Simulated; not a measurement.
# Zn2Al4O8, PBE: a self-consistent calculation at fixed positions

Program: an electronic-structure code (development build), plane waves with its own PAW datasets. The cell is a slab in vacuum. It was generated, and needn't be a real material.

## Input

Lengths are in Å, energies in eV and positions fractional. Keys for the starting density, mixing and convergence are left out.

```yaml
crystal:
  lattice:
    - [5.863326, 0.0, 0.0]
    - [-2.916147, 5.083706, 0.0]
    - [0.0, 0.0, 11.824901]
  atoms:
    - { symbol: Zn, position: [0.343891, 0.133859, 0.287429] }
    - { symbol: Zn, position: [0.044873, 0.446952, 0.197334] }
    - { symbol: Al, position: [0.552196, 0.462798, 0.038462] }
    - { symbol: Al, position: [0.71441, 0.794218, 0.241995] }
    - { symbol: Al, position: [0.542165, 0.976249, 0.042851] }
    - { symbol: Al, position: [0.027373, 0.963153, 0.042515] }
    - { symbol: O, position: [0.575966, 0.541523, 0.3498] }
    - { symbol: O, position: [0.016778, 0.480005, 0.3579] }
    - { symbol: O, position: [0.522924, 0.959217, 0.337314] }
    - { symbol: O, position: [0.409786, 0.650089, 0.127405] }
    - { symbol: O, position: [0.358817, 0.12783, 0.114238] }
    - { symbol: O, position: [0.869521, 0.07301, 0.131799] }
    - { symbol: O, position: [0.978096, 0.948401, 0.3389] }
    - { symbol: O, position: [0.884152, 0.660577, 0.133236] }
kpoints:
  mp_grid: { grid: [4, 4, 1], shift: [0.0, 0.0, 0.0] }
magnetization:
  spin_polarized: false
scf:
  occupations: { method: fermi_dirac }
  lower_state_search: "off"
hamiltonian:
  pseudopotentials: { kind: paw }
  xc: pbe
basis:
  ecutwfc: 420
```

## Result

- Free energy: -13322.0578 eV per cell, -951.5756 eV per atom (its zero depends on the PAW datasets)
- Energy extrapolated to zero smearing: -13321.9042 eV per cell
- Valence electrons: 84
- k-points at the start of the run: 10
- Spin: not polarised

Electrons near each atom are the smooth valence density's integral over a sphere (radii in Å: Zn 1.40, Al 1.40, O 0.95). The spheres may overlap, only waves up to 11 Å⁻¹ are summed, and the values aren't ionic charges.

| Atom | Electrons |
|---|---|
| Zn 1 | 11.62 |
| Zn 2 | 11.59 |
| Al 3 | 2.41 |
| Al 4 | 3.72 |
| Al 5 | 2.52 |
| Al 6 | 3.30 |
| O 7 | 5.43 |
| O 8 | 5.24 |
| O 9 | 5.41 |
| O 10 | 5.74 |
| O 11 | 5.80 |
| O 12 | 5.86 |
| O 13 | 5.53 |
| O 14 | 5.77 |

Long-wave Fourier components of the smooth valence density, as its integral over the cell times exp(-iG·r), in electrons:

| h k l | d, Å | Re | Im |
|---|---|---|---|
| 0 0 1 | 11.825 | 11.5 | -63.2 |
| 0 0 2 | 5.912 | -23.2 | -6.03 |
| 1 0 0 | 5.086 | 2.70 | -5.06 |
| 0 1 0 | 5.084 | 1.52 | -2.58 |
| 1 -1 0 | 5.073 | 0.76 | -2.97 |
| 1 0 1 | 4.672 | -3.66 | -3.82 |
| 1 0 -1 | 4.672 | 7.66 | 3.38 |
| 0 1 1 | 4.670 | -3.84 | 0.15 |
| 0 1 -1 | 4.670 | 3.10 | 0.86 |
| 1 -1 1 | 4.662 | -1.94 | 3.31 |
| 1 -1 -1 | 4.662 | 2.61 | 1.52 |
| 0 0 3 | 3.942 | 4.68 | -7.33 |
| 1 0 2 | 3.856 | -4.03 | -0.46 |
| 1 0 -2 | 3.856 | -3.29 | 12.9 |

This state isn't known to be the ground state.
